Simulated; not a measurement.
# Y2As2Zn, PBE: a self-consistent calculation at fixed positions

Program: an electronic-structure code (development build), plane waves with its own PAW datasets. The cell is a known structure type with other elements put in, then strained and with its atoms displaced. It was generated, and needn't be a real material.

## Input

Lengths are in Å, energies in eV and positions fractional. Keys for the starting density, mixing and convergence are left out.

```yaml
crystal:
  lattice:
    - [4.390098, -0.011589, 0.00575]
    - [-2.205086, 3.831398, 0.011116]
    - [0.009219, 0.025902, 7.051793]
  atoms:
    - { symbol: "Y", position: [0.340858, 0.703337, 0.338395] }
    - { symbol: "Y", position: [0.654089, 0.318113, 0.666002] }
    - { symbol: As, position: [0.318834, 0.714778, 0.762908] }
    - { symbol: As, position: [0.660438, 0.381779, 0.210532] }
    - { symbol: Zn, position: [0.133668, 0.043586, 0.02444] }
kpoints:
  mp_grid: { grid: [5, 5, 3], shift: [0.5, 0.5, 0.0] }
magnetization:
  spin_polarized: false
scf:
  occupations: { method: fermi_dirac }
  lower_state_search: "off"
hamiltonian:
  pseudopotentials: { kind: paw }
  xc: pbe
basis:
  ecutwfc: 420
```

## Result

- Free energy: -20730.3500 eV per cell, -4146.0700 eV per atom (its zero depends on the PAW datasets)
- Energy extrapolated to zero smearing: -20730.3028 eV per cell
- Valence electrons: 64
- k-points at the start of the run: 38
- Spin: not polarised

Electrons near each atom are the smooth valence density's integral over a sphere (radii in Å: Y 1.40, As 1.40, Zn 1.40). The spheres may overlap, only waves up to 11 Å⁻¹ are summed, and the values aren't ionic charges.

| Atom | Electrons |
|---|---|
| Y 1 | 9.03 |
| Y 2 | 9.13 |
| As 3 | 14.39 |
| As 4 | 14.30 |
| Zn 5 | 11.12 |

Long-wave Fourier components of the smooth valence density, as its integral over the cell times exp(-iG·r), in electrons:

| h k l | d, Å | Re | Im |
|---|---|---|---|
| 0 0 1 | 7.052 | 5.80 | -1.15 |
| 0 1 0 | 3.825 | -6.62 | 1.26 |
| 1 -1 0 | 3.817 | -11.0 | -10.0 |
| 1 0 0 | 3.799 | -12.0 | -7.87 |
| 0 0 2 | 3.526 | -18.0 | -6.13 |
| 0 1 1 | 3.373 | -0.17 | -0.17 |
| 1 -1 -1 | 3.358 | 19.3 | 0.68 |
| 1 -1 1 | 3.354 | 0.31 | -13.9 |
| 1 0 1 | 3.353 | 16.7 | -4.93 |
| 0 1 -1 | 3.352 | 17.0 | -7.05 |
| 1 0 -1 | 3.336 | -1.87 | -4.90 |
| 0 1 2 | 2.602 | 4.23 | -4.16 |
| 1 0 2 | 2.592 | 24.9 | -4.09 |
| 1 -1 -2 | 2.591 | 29.8 | 1.72 |

This state isn't known to be the ground state.
